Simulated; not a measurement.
# FeSnRu2, a composed functional: a self-consistent calculation at fixed positions

Program: an electronic-structure code (development build), plane waves with its own PAW datasets. The cell is strained, with displaced atoms. It was generated, and needn't be a real material.

## Input

Lengths are in Å, energies in eV and positions fractional. Keys for the starting density, mixing and convergence are left out.

```yaml
crystal:
  lattice:
    - [-0.060712, 3.057131, 3.027002]
    - [3.024105, -0.017354, 2.983644]
    - [3.047549, 3.037217, -0.040798]
  atoms:
    - { symbol: Fe, position: [0.072127, 0.95266, 0.949336] }
    - { symbol: Sn, position: [0.525363, 0.494931, 0.459712] }
    - { symbol: Ru, position: [0.259691, 0.274819, 0.272902] }
    - { symbol: Ru, position: [0.771683, 0.690961, 0.733112] }
kpoints:
  mp_grid: { grid: [3, 3, 3], shift: [0, 0, 0] }
magnetization:
  spin_polarized: false
scf:
  occupations: { method: fermi_dirac }
hamiltonian:
  pseudopotentials: { kind: paw }
  xc: { exchange: pbe, correlation: pbe, exx: { coeff: 0.05 } }
basis:
  ecutwfc: 420
```

## Result

The hybrid ran on the mesh above. Its free energy and density were then corrected to a 5×5×5 mesh, by adding the change that a PBE run showed between the two meshes.

- Free energy: -22260.5147 eV per cell, -5565.1287 eV per atom (its zero depends on the PAW datasets)
- Valence electrons: 62
- k-points at the start of the run: 14
- Spin: not polarised

Electrons near each atom are the smooth valence density's integral over a sphere (radii in Å: Fe 1.40, Sn 1.40, Ru 1.40). The spheres may overlap, only waves up to 11 Å⁻¹ are summed, and the values aren't ionic charges.

| Atom | Electrons |
|---|---|
| Fe 1 | 16.00 |
| Sn 2 | 12.89 |
| Ru 3 | 15.52 |
| Ru 4 | 15.43 |

Long-wave Fourier components of the smooth valence density, as the integral over the cell of the density times exp(-iG·r), in electrons:

| h k l | d, Å | Re | Im |
|---|---|---|---|
| 1 0 0 | 3.568 | 2.86 | -4.07 |
| 0 0 1 | 3.538 | 0.08 | 1.63 |
| 0 1 0 | 3.501 | -3.07 | 2.72 |
| 1 1 1 | 3.475 | 10.7 | 0.77 |
| 0 1 1 | 3.065 | -0.73 | 7.49 |
| 1 0 1 | 3.056 | 0.26 | 1.53 |
| 1 1 0 | 3.025 | 0.54 | -3.02 |
| 1 0 -1 | 2.183 | 24.9 | -9.72 |
| 1 -1 0 | 2.177 | 24.7 | -9.88 |
| 1 1 2 | 2.151 | 24.7 | 5.93 |
| 2 1 1 | 2.150 | 26.5 | -4.09 |
| 0 1 -1 | 2.149 | 27.2 | 0.16 |
| 1 2 1 | 2.124 | 23.7 | 5.82 |
| 1 -1 -1 | 1.866 | -4.73 | -4.06 |

This state isn't known to be the ground state. Spin polarisation was switched off, and a magnetic state may lie much lower.
